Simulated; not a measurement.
# LuCaS2, PBE: a self-consistent calculation at fixed positions

Program: an electronic-structure code (development build), plane waves with its own PAW datasets. The cell is a known structure type with other elements put in, at an estimated volume. It was generated, and needn't be a real material.

## Input

Lengths are in Å, energies in eV and positions fractional. Keys for the starting density, mixing and convergence are left out.

```yaml
crystal:
  lattice:
    - [3.948567, 0.0, 0.0]
    - [-1.974283, 3.419561, 0.0]
    - [0.0, -2.279704, 6.714735]
  atoms:
    - { symbol: Lu, position: [0.5, 0.0, 0.5] }
    - { symbol: Ca, position: [0.0, 0.0, 0.0] }
    - { symbol: S, position: [0.24146, 0.48292, 0.72438] }
    - { symbol: S, position: [0.75854, 0.51708, 0.27562] }
kpoints:
  mp_grid: { grid: [5, 6, 3], shift: [0.5, 0.0, 0.5] }
magnetization:
  spin_polarized: false
scf:
  occupations: { method: fermi_dirac, width: 0.022 }
  lower_state_search: "off"
hamiltonian:
  pseudopotentials: { kind: paw }
  xc: pbe
basis:
  ecutwfc: 420
```

## Result

- Free energy: -18361.2318 eV per cell, -4590.3079 eV per atom (its zero depends on the PAW datasets)
- Energy extrapolated to zero smearing: -18361.2304 eV per cell
- Valence electrons: 47
- k-points at the start of the run: 46
- Spin: not polarised

Electrons near each atom are the smooth valence density's integral over a sphere (radii in Å: Lu 1.40, Ca 1.40, S 1.32). The spheres may overlap, only waves up to 11 Å⁻¹ are summed, and the values aren't ionic charges.

| Atom | Electrons |
|---|---|
| Lu 1 | 22.88 |
| Ca 2 | 8.44 |
| S 3 | 5.43 |
| S 4 | 5.43 |

Long-wave Fourier components of the smooth valence density, as its integral over the cell times exp(-iG·r), in electrons:

| h k l | d, Å | Re | Im |
|---|---|---|---|
| 0 0 1 | 6.715 | -15.8 | 0.00 |
| 0 1 -1 | 3.371 | -11.8 | 0.00 |
| 1 0 0 | 3.371 | -11.8 | 0.00 |
| 1 -1 0 | 3.371 | -11.8 | 0.00 |
| 0 0 2 | 3.357 | 18.3 | 0.00 |
| 0 1 0 | 3.238 | 17.8 | 0.00 |
| 1 0 -1 | 3.238 | 17.9 | 0.00 |
| 1 -1 1 | 3.238 | 17.9 | 0.00 |
| 0 1 -2 | 2.829 | 26.6 | 0.00 |
| 1 0 1 | 2.829 | 26.6 | 0.00 |
| 1 -1 -1 | 2.829 | 26.6 | 0.00 |
| 0 1 1 | 2.607 | -9.70 | 0.00 |
| 1 0 -2 | 2.607 | -9.71 | 0.00 |
| 1 -1 2 | 2.607 | -9.70 | 0.00 |

This state isn't known to be the ground state.
